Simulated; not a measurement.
# MgS, PBE: a self-consistent calculation at fixed positions

Program: an electronic-structure code (development build), plane waves with its own PAW datasets. The cell is a known structure type with other elements put in, then strained and with its atoms displaced. It was generated, and needn't be a real material.

## Input

Lengths are in Å, energies in eV and positions fractional. Keys for the starting density, mixing and convergence are left out.

```yaml
crystal:
  lattice:
    - [0.017749, 2.613405, 2.594909]
    - [2.549804, 0.008165, 2.604493]
    - [2.533062, 2.606247, 0.024907]
  atoms:
    - { symbol: Mg, position: [0.479296, 0.515249, 0.511887] }
    - { symbol: S, position: [0.009379, 0.00825, 0.967012] }
kpoints:
  mp_grid: { grid: [6, 6, 6], shift: [0.5, 0.5, 0.5] }
magnetization:
  spin_polarized: false
scf:
  occupations: { method: fermi_dirac }
  lower_state_search: "off"
hamiltonian:
  pseudopotentials: { kind: paw }
  xc: pbe
basis:
  ecutwfc: 420
```

## Result

- Free energy: -2828.6767 eV per cell, -1414.3383 eV per atom (its zero depends on the PAW datasets)
- Energy extrapolated to zero smearing: -2828.6767 eV per cell
- Valence electrons: 16
- k-points at the start of the run: 108
- Spin: not polarised

Electrons near each atom are the smooth valence density's integral over a sphere (radii in Å: Mg 1.40, S 1.32). The spheres may overlap, only waves up to 11 Å⁻¹ are summed, and the values aren't ionic charges.

| Atom | Electrons |
|---|---|
| Mg 1 | 9.05 |
| S 2 | 5.51 |

Long-wave Fourier components of the smooth valence density, as its integral over the cell times exp(-iG·r), in electrons:

| h k l | d, Å | Re | Im |
|---|---|---|---|
| 1 1 1 | 2.993 | -4.36 | 0.56 |
| 0 1 0 | 2.980 | -4.33 | 0.54 |
| 1 0 0 | 2.965 | -4.32 | -1.09 |
| 0 0 1 | 2.954 | -4.42 | 1.10 |
| 1 0 1 | 2.606 | 8.62 | 0.66 |
| 1 1 0 | 2.587 | 8.57 | 0.01 |
| 0 1 1 | 2.532 | 8.27 | -0.82 |
| 2 1 1 | 1.841 | 5.91 | 0.51 |
| 0 1 -1 | 1.831 | 5.88 | -0.23 |
| 1 2 1 | 1.822 | 5.79 | -0.71 |
| 1 1 2 | 1.816 | 5.77 | -0.49 |
| 1 -1 0 | 1.816 | 5.68 | 1.20 |
| 1 0 -1 | 1.798 | 5.62 | 0.99 |
| 2 1 2 | 1.571 | -4.77 | -0.06 |

This state isn't known to be the ground state.
